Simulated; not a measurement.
# Si2DyAu2B, a composed functional: a self-consistent calculation at fixed positions

Program: an electronic-structure code (development build), plane waves with its own PAW datasets. The cell is a crystal's, with a point defect. It was generated, and needn't be a real material.

## Input

Lengths are in Å, energies in eV and positions fractional. Keys for the starting density, mixing and convergence are left out.

```yaml
crystal:
  lattice:
    - [0.061747, 4.358883, 0.052974]
    - [4.330175, 0.061747, 0.005454]
    - [2.189399, 2.146578, -5.138007]
  atoms:
    - { symbol: Si, position: [0.39351, 0.383384, 0.231886] }
    - { symbol: Si, position: [0.616148, 0.592294, 0.790409] }
    - { symbol: Dy, position: [0.995813, 0.999273, 0.985097] }
    - { symbol: Au, position: [0.76288, 0.244796, 0.490782] }
    - { symbol: Au, position: [0.228019, 0.753229, 0.503341] }
    - { symbol: B, position: [0.671539, 0.889293, 0.44322] }
kpoints:
  mp_grid: { grid: [5, 5, 4], shift: [0.0, 0.0, 0.5] }
magnetization:
  spin_polarized: false
scf:
  occupations: { method: cold, width: 0.011 }
hamiltonian:
  pseudopotentials: { kind: paw }
  xc: { exchange: r2scan, correlation: pbesol }
basis:
  ecutwfc: 500
```

## Result

- Free energy: -38416.5081 eV per cell, -6402.7514 eV per atom (its zero depends on the PAW datasets)
- Energy extrapolated to zero smearing: -38416.5081 eV per cell
- Valence electrons: 69
- k-points at the start of the run: 50
- Spin: not polarised

Electrons near each atom are the smooth valence density's integral over a sphere (radii in Å: Si 1.40, Dy 1.40, Au 1.40, B 1.15). The spheres may overlap, only waves up to 11 Å⁻¹ are summed, and the values aren't ionic charges.

| Atom | Electrons |
|---|---|
| Si 1 | 3.60 |
| Si 2 | 3.86 |
| Dy 3 | 17.87 |
| Au 4 | 18.47 |
| Au 5 | 18.32 |
| B 6 | 4.16 |

Long-wave Fourier components of the smooth valence density, as its integral over the cell times exp(-iG·r), in electrons:

| h k l | d, Å | Re | Im |
|---|---|---|---|
| 0 0 1 | 5.166 | -16.5 | 0.04 |
| 1 0 0 | 4.050 | 14.2 | 2.42 |
| 0 1 0 | 3.995 | 14.1 | 1.16 |
| 0 1 1 | 3.990 | 9.10 | -0.41 |
| 1 0 1 | 3.980 | 11.3 | 0.69 |
| 1 1 1 | 3.115 | -7.36 | 0.22 |
| 1 -1 0 | 3.028 | -8.17 | 1.05 |
| 1 0 -1 | 2.735 | 9.47 | -1.93 |
| 0 1 -1 | 2.698 | 11.3 | -1.30 |
| 0 1 2 | 2.692 | 14.6 | 3.38 |
| 1 1 0 | 2.690 | 31.9 | 1.63 |
| 1 0 2 | 2.670 | 11.3 | 2.73 |
| 1 1 2 | 2.646 | 31.0 | 3.53 |
| 1 -1 -1 | 2.630 | 31.1 | -1.72 |

This state isn't known to be the ground state.
